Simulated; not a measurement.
# MgSc, PBEsol: a self-consistent calculation at fixed positions

Program: an electronic-structure code (development build), plane waves with its own PAW datasets. The cell is a known structure type with other elements put in, at an estimated volume. It was generated, and needn't be a real material.

## Input

Lengths are in Å, energies in eV and positions fractional. Keys for the starting density, mixing and convergence are left out.

```yaml
crystal:
  lattice:
    - [3.629398, 0.0, 0.0]
    - [0.0, 3.629398, 0.0]
    - [0.0, 0.0, 3.629398]
  atoms:
    - { symbol: Mg, position: [0.5, 0.5, 0.5] }
    - { symbol: Sc, position: [0.0, 0.0, 0.0] }
kpoints:
  mp_grid: { grid: [5, 5, 5], shift: [0.5, 0.5, 0.5] }
magnetization:
  spin_polarized: false
scf:
  occupations: { method: fermi_dirac }
  lower_state_search: "off"
hamiltonian:
  pseudopotentials: { kind: paw }
  xc: pbesol
basis:
  ecutwfc: 420
```

## Result

- Free energy: -4023.4943 eV per cell, -2011.7472 eV per atom (its zero depends on the PAW datasets)
- Energy extrapolated to zero smearing: -4023.4596 eV per cell
- Valence electrons: 21
- k-points at the start of the run: 10
- Spin: not polarised

Electrons near each atom are the smooth valence density's integral over a sphere (radii in Å: Mg 1.40, Sc 1.40). The spheres may overlap, only waves up to 11 Å⁻¹ are summed, and the values aren't ionic charges.

| Atom | Electrons |
|---|---|
| Mg 1 | 8.96 |
| Sc 2 | 9.42 |

Long-wave Fourier components of the smooth valence density, as its integral over the cell times exp(-iG·r), in electrons:

| h k l | d, Å | Re | Im |
|---|---|---|---|
| 0 0 1 | 3.629 | -0.48 | 0.00 |
| 0 1 0 | 3.629 | -0.48 | 0.00 |
| 1 0 0 | 3.629 | -0.48 | 0.00 |
| 0 1 1 | 2.566 | 12.0 | 0.00 |
| 0 1 -1 | 2.566 | 12.0 | 0.00 |
| 1 0 1 | 2.566 | 12.0 | 0.00 |
| 1 0 -1 | 2.566 | 12.0 | 0.00 |
| 1 1 0 | 2.566 | 12.0 | 0.00 |
| 1 -1 0 | 2.566 | 12.0 | 0.00 |
| 1 1 1 | 2.095 | -1.49 | 0.00 |
| 1 1 -1 | 2.095 | -1.49 | 0.00 |
| 1 -1 1 | 2.095 | -1.49 | 0.00 |
| 1 -1 -1 | 2.095 | -1.49 | 0.00 |
| 0 0 2 | 1.815 | 9.00 | 0.00 |

This state isn't known to be the ground state.
